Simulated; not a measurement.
# BO4H4, a composed functional: a self-consistent calculation at fixed positions

Program: an electronic-structure code (development build), plane waves with its own PAW datasets. The system is an isolated atom, molecule or cluster in a periodic box.

## Input

Lengths are in Å, energies in eV and positions fractional. Keys for the starting density, mixing and convergence are left out.

```yaml
crystal:
  lattice:
    - [12.887375, 0.0, 0.0]
    - [0.0, 12.514363, 0.0]
    - [0.0, 0.0, 11.847362]
  atoms:
    - { symbol: B, position: [0.507195636, 0.473731528, 0.460837062] }
    - { symbol: O, position: [0.407215682, 0.413307359, 0.478784956] }
    - { symbol: H, position: [0.372460271, 0.429177383, 0.547939093] }
    - { symbol: O, position: [0.565546932, 0.3835621, 0.514934009] }
    - { symbol: H, position: [0.574012319, 0.390510251, 0.594843544] }
    - { symbol: O, position: [0.608072651, 0.531332006, 0.442784499] }
    - { symbol: H, position: [0.627539729, 0.578039153, 0.502085304] }
    - { symbol: O, position: [0.448453535, 0.560958378, 0.405156456] }
    - { symbol: H, position: [0.42519932, 0.6164379, 0.456068876] }
kpoints:
  mp_grid: { grid: [1, 1, 1], shift: [0.0, 0.0, 0.0] }
magnetization:
  spin_polarized: false
scf:
  occupations: { method: fermi_dirac }
  lower_state_search: "off"
hamiltonian:
  pseudopotentials: { kind: paw }
  xc: { exchange: r2scan, correlation: pbesol }
total_charge: -1
basis:
  ecutwfc: 500
```

## Result

- Free energy: -2499.3648 eV per cell, -277.7072 eV per atom (its zero depends on the PAW datasets)
- Energy extrapolated to zero smearing: -2499.3542 eV per cell
- Valence electrons: 32
- k-points at the start of the run: 1
- Spin: not polarised

Electrons near each atom are the smooth valence density's integral over a sphere (radii in Å: B 1.15, O 0.95, H 0.66). The spheres may overlap, only waves up to 11 Å⁻¹ are summed, and the values aren't ionic charges.

| Atom | Electrons |
|---|---|
| B 1 | 4.61 |
| O 2 | 6.01 |
| H 3 | 1.10 |
| O 4 | 6.01 |
| H 5 | 1.09 |
| O 6 | 6.02 |
| H 7 | 1.11 |
| O 8 | 6.01 |
| H 9 | 1.06 |

Long-wave Fourier components of the smooth valence density, as its integral over the cell times exp(-iG·r), in electrons:

| h k l | d, Å | Re | Im |
|---|---|---|---|
| 1 0 0 | 12.887 | -27.1 | 1.13 |
| 0 1 0 | 12.514 | -27.4 | -4.31 |
| 0 0 1 | 11.847 | -29.2 | -6.27 |
| 1 1 0 | 8.978 | 23.0 | 2.67 |
| 1 -1 0 | 8.978 | 23.3 | -4.71 |
| 1 0 1 | 8.722 | 24.2 | 4.19 |
| 1 0 -1 | 8.722 | 25.3 | -6.60 |
| 0 1 1 | 8.604 | 27.1 | 10.5 |
| 0 1 -1 | 8.604 | 22.7 | -1.30 |
| 1 1 1 | 7.155 | -22.4 | -7.70 |
| 1 1 -1 | 7.155 | -19.1 | 1.93 |
| 1 -1 1 | 7.155 | -19.0 | -0.28 |
| 1 -1 -1 | 7.155 | -23.6 | 10.4 |
| 2 0 0 | 6.444 | 15.2 | -1.28 |

This state isn't known to be the ground state.
